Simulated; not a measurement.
# EuP2Mn2, r2SCAN: a self-consistent calculation at fixed positions

Program: an electronic-structure code (development build), plane waves with its own PAW datasets. The cell is a slab in vacuum. It was generated, and needn't be a real material.

## Input

Lengths are in Å, energies in eV and positions fractional. Keys for the starting density, mixing and convergence are left out.

```yaml
crystal:
  lattice:
    - [6.789158, 0.0, 0.0]
    - [0.086255, 4.06782, 0.0]
    - [0.0, 0.0, 19.44690404]
  atoms:
    - { symbol: Eu, position: [0.008572, 0.398435, 0.56291243], spin: 7.0 }
    - { symbol: P, position: [0.26753, 0.385111, 0.43708757] }
    - { symbol: P, position: [0.73744, 0.916699, 0.50043105] }
    - { symbol: Mn, position: [0.638392, 0.419315, 0.43716452], spin: -4.5 }
    - { symbol: Mn, position: [0.389773, 0.928976, 0.50118329], spin: 4.5 }
kpoints:
  mp_grid: { grid: [3, 5, 1], shift: [0.0, 0.5, 0.0] }
magnetization:
  spin_polarized: true
scf:
  occupations: { method: methfessel_paxton, width: 0.0742 }
  lower_state_search: "off"
hamiltonian:
  pseudopotentials: { kind: paw }
  xc: r2scan
efield:
  axis: 3
  dipole_correction: true
basis:
  ecutwfc: 500
```

## Result

- Free energy: -18106.8316 eV per cell, -3621.3663 eV per atom (its zero depends on the PAW datasets)
- Energy extrapolated to zero smearing: -18106.8320 eV per cell
- Valence electrons: 57
- k-points at the start of the run: 8
- Spin: collinear
- Total spin moment of the cell: about 7.0 μB

Electrons near each atom are the smooth valence density's integral over a sphere (radii in Å: Eu 1.40, P 1.39, Mn 1.40). The spheres may overlap, only waves up to 11 Å⁻¹ are summed, and the values aren't ionic charges. The spin moments are the program's own, from other spheres that don't overlap.

| Atom | Electrons | Spin moment, μB |
|---|---|---|
| Eu 1 | 14.80 | 6.88 |
| P 2 | 4.40 | -0.12 |
| P 3 | 4.63 | -0.03 |
| Mn 4 | 13.99 | -4.10 |
| Mn 5 | 14.13 | 3.85 |

Long-wave Fourier components of the smooth valence density, as its integral over the cell times exp(-iG·r), in electrons:

| h k l | d, Å | Re | Im |
|---|---|---|---|
| 0 0 1 | 19.447 | -53.4 | -1.13 |
| 0 0 2 | 9.723 | 43.6 | 2.04 |
| 1 0 0 | 6.788 | -5.50 | 0.84 |
| 0 0 3 | 6.482 | -30.2 | -2.51 |
| 1 0 1 | 6.409 | 8.51 | 8.41 |
| 1 0 -1 | 6.409 | 3.27 | -9.36 |
| 1 0 2 | 5.566 | -11.8 | -16.5 |
| 1 0 -2 | 5.566 | -2.04 | 15.2 |
| 0 0 4 | 4.862 | 16.2 | 2.49 |
| 1 0 3 | 4.688 | 14.6 | 22.0 |
| 1 0 -3 | 4.688 | 1.80 | -17.1 |
| 0 1 0 | 4.068 | -8.80 | -8.19 |
| 0 1 1 | 3.982 | 6.80 | 8.21 |
| 0 1 -1 | 3.982 | 7.31 | 5.79 |

This state isn't known to be the ground state.
